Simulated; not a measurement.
# Hg2Bi2Rb2Se6, a composed functional: a self-consistent calculation at fixed positions

Program: an electronic-structure code (development build), plane waves with its own PAW datasets. The cell is a slab in vacuum. It was generated, and needn't be a real material.

## Input

Lengths are in Å, energies in eV and positions fractional. Keys for the starting density, mixing and convergence are left out.

```yaml
crystal:
  lattice:
    - [8.178827, 0.0, 0.0]
    - [1.101949, -4.148628, 0.0]
    - [0.0, 0.0, 25.88935174]
  atoms:
    - { symbol: Hg, position: [0.077587, 0.479593, 0.45202473] }
    - { symbol: Hg, position: [0.926311, 0.629502, 0.67167969] }
    - { symbol: Bi, position: [0.031581, 0.023817, 0.56101632] }
    - { symbol: Bi, position: [0.991055, 0.975814, 0.3394494] }
    - { symbol: Rb, position: [0.526315, 0.741179, 0.45574275] }
    - { symbol: Rb, position: [0.497383, 0.352863, 0.65920853] }
    - { symbol: Se, position: [0.238668, 0.500434, 0.54928205] }
    - { symbol: Se, position: [0.719676, 0.679328, 0.32832031] }
    - { symbol: Se, position: [0.78279, 0.601257, 0.58822096] }
    - { symbol: Se, position: [0.288135, 0.35747, 0.36831463] }
    - { symbol: Se, position: [0.912564, 0.076198, 0.45191712] }
    - { symbol: Se, position: [0.154608, 0.954343, 0.65474759] }
kpoints:
  mp_grid: { grid: [3, 4, 1], shift: [0.0, 0.5, 0.0] }
magnetization:
  spin_polarized: false
scf:
  occupations: { method: cold, width: 0.1987 }
  lower_state_search: "off"
hamiltonian:
  pseudopotentials: { kind: paw }
  xc:
    exchange: { pbe: { weight: 1.0, kappa: 1.239, mu: 0.1454 } }
    correlation: pbe
efield:
  axis: 3
  dipole_correction: true
  amplitude: 0.143
basis:
  ecutwfc: 420
```

## Result

- Free energy: -90975.7790 eV per cell, -7581.3149 eV per atom (its zero depends on the PAW datasets)
- Energy extrapolated to zero smearing: -90975.7825 eV per cell
- Valence electrons: 184
- k-points at the start of the run: 6
- Spin: not polarised

Electrons near each atom are the smooth valence density's integral over a sphere (radii in Å: Hg 1.40, Bi 1.40, Rb 1.40, Se 1.40). The spheres may overlap, only waves up to 11 Å⁻¹ are summed, and the values aren't ionic charges.

| Atom | Electrons |
|---|---|
| Hg 1 | 18.69 |
| Hg 2 | 18.59 |
| Bi 3 | 12.86 |
| Bi 4 | 12.54 |
| Rb 5 | 7.46 |
| Rb 6 | 7.46 |
| Se 7 | 15.12 |
| Se 8 | 14.75 |
| Se 9 | 15.03 |
| Se 10 | 14.80 |
| Se 11 | 15.11 |
| Se 12 | 15.03 |

Long-wave Fourier components of the smooth valence density, as its integral over the cell times exp(-iG·r), in electrons:

| h k l | d, Å | Re | Im |
|---|---|---|---|
| 0 0 1 | 25.889 | -134 | 5.41 |
| 0 0 2 | 12.945 | 30.0 | -5.57 |
| 0 0 3 | 8.630 | 42.6 | 0.58 |
| 1 0 0 | 7.905 | 63.0 | -5.82 |
| 1 0 1 | 7.560 | -43.7 | 18.9 |
| 1 0 -1 | 7.560 | -51.7 | -0.06 |
| 1 0 2 | 6.746 | 15.1 | -22.6 |
| 1 0 -2 | 6.746 | 16.6 | -5.58 |
| 0 0 4 | 6.472 | -39.5 | 4.78 |
| 1 0 3 | 5.829 | -0.98 | 7.95 |
| 1 0 -3 | 5.829 | 12.1 | 12.6 |
| 0 0 5 | 5.178 | -5.78 | -6.90 |
| 1 0 4 | 5.008 | 2.43 | 13.4 |
| 1 0 -4 | 5.008 | -11.4 | -12.2 |

This state isn't known to be the ground state.
